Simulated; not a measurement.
# Hf4Se8Si, r2SCAN: a self-consistent calculation at fixed positions

Program: an electronic-structure code (development build), plane waves with its own PAW datasets. The cell is a crystal's, with a point defect. It was generated, and needn't be a real material.

## Input

Lengths are in Å, energies in eV and positions fractional. Keys for the starting density, mixing and convergence are left out.

```yaml
crystal:
  lattice:
    - [0.101319, 7.409829, 0.099176]
    - [3.549467, -3.583387, 5.385556]
    - [3.613035, 3.685575, -5.358749]
  atoms:
    - { symbol: Hf, position: [0.706088, 0.90482, 0.12573] }
    - { symbol: Se, position: [0.120919, 0.928877, 0.092188] }
    - { symbol: Hf, position: [0.093077, 0.894734, 0.675612] }
    - { symbol: Hf, position: [0.127806, 0.291931, 0.063853] }
    - { symbol: Se, position: [0.414611, 0.149046, 0.890706] }
    - { symbol: Se, position: [0.846499, 0.125123, 0.846976] }
    - { symbol: Se, position: [0.856503, 0.135677, 0.407948] }
    - { symbol: Se, position: [0.867279, 0.60164, 0.858467] }
    - { symbol: Se, position: [0.937453, 0.641419, 0.34763] }
    - { symbol: Se, position: [0.35978, 0.659424, 0.356587] }
    - { symbol: Hf, position: [0.38079, 0.64154, 0.875484] }
    - { symbol: Se, position: [0.398659, 0.115932, 0.347666] }
    - { symbol: Si, position: [0.503585, 0.484442, 0.475762] }
kpoints:
  mp_grid: { grid: [3, 3, 3], shift: [0.5, 0.5, 0.5] }
magnetization:
  spin_polarized: false
scf:
  occupations: { method: fermi_dirac }
  lower_state_search: "off"
hamiltonian:
  pseudopotentials: { kind: paw }
  xc: r2scan
basis:
  ecutwfc: 500
```

## Result

- Free energy: -107398.7945 eV per cell, -8261.4457 eV per atom (its zero depends on the PAW datasets)
- Energy extrapolated to zero smearing: -107398.6556 eV per cell
- Valence electrons: 236
- k-points at the start of the run: 14
- Spin: not polarised

Electrons near each atom are the smooth valence density's integral over a sphere (radii in Å: Hf 1.40, Se 1.40, Si 1.40). The spheres may overlap, only waves up to 11 Å⁻¹ are summed, and the values aren't ionic charges.

| Atom | Electrons |
|---|---|
| Hf 1 | 24.39 |
| Se 2 | 15.27 |
| Hf 3 | 24.18 |
| Hf 4 | 24.34 |
| Se 5 | 15.34 |
| Se 6 | 15.18 |
| Se 7 | 15.34 |
| Se 8 | 15.25 |
| Se 9 | 15.13 |
| Se 10 | 15.19 |
| Hf 11 | 23.98 |
| Se 12 | 15.20 |
| Si 13 | 3.48 |

Long-wave Fourier components of the smooth valence density, as its integral over the cell times exp(-iG·r), in electrons:

| h k l | d, Å | Re | Im |
|---|---|---|---|
| 1 0 0 | 6.191 | 26.7 | -20.4 |
| 1 -1 1 | 6.042 | 42.2 | 31.8 |
| 0 1 0 | 5.993 | 37.2 | 18.2 |
| 0 0 1 | 5.956 | 43.3 | -7.26 |
| 0 1 -1 | 5.420 | 11.1 | -0.85 |
| 1 0 1 | 5.221 | 7.27 | -0.92 |
| 1 -1 0 | 5.078 | 12.8 | 14.2 |
| 1 1 0 | 3.805 | 10.3 | 9.11 |
| 1 0 -1 | 3.730 | -7.83 | -10.0 |
| 1 -1 2 | 3.717 | 7.86 | -14.9 |
| 2 -1 1 | 3.703 | 30.1 | 7.44 |
| 1 -2 1 | 3.681 | 28.0 | -3.33 |
| 0 1 1 | 3.580 | -3.48 | -13.6 |
| 1 1 -1 | 3.282 | -30.8 | -41.2 |

This state isn't known to be the ground state.
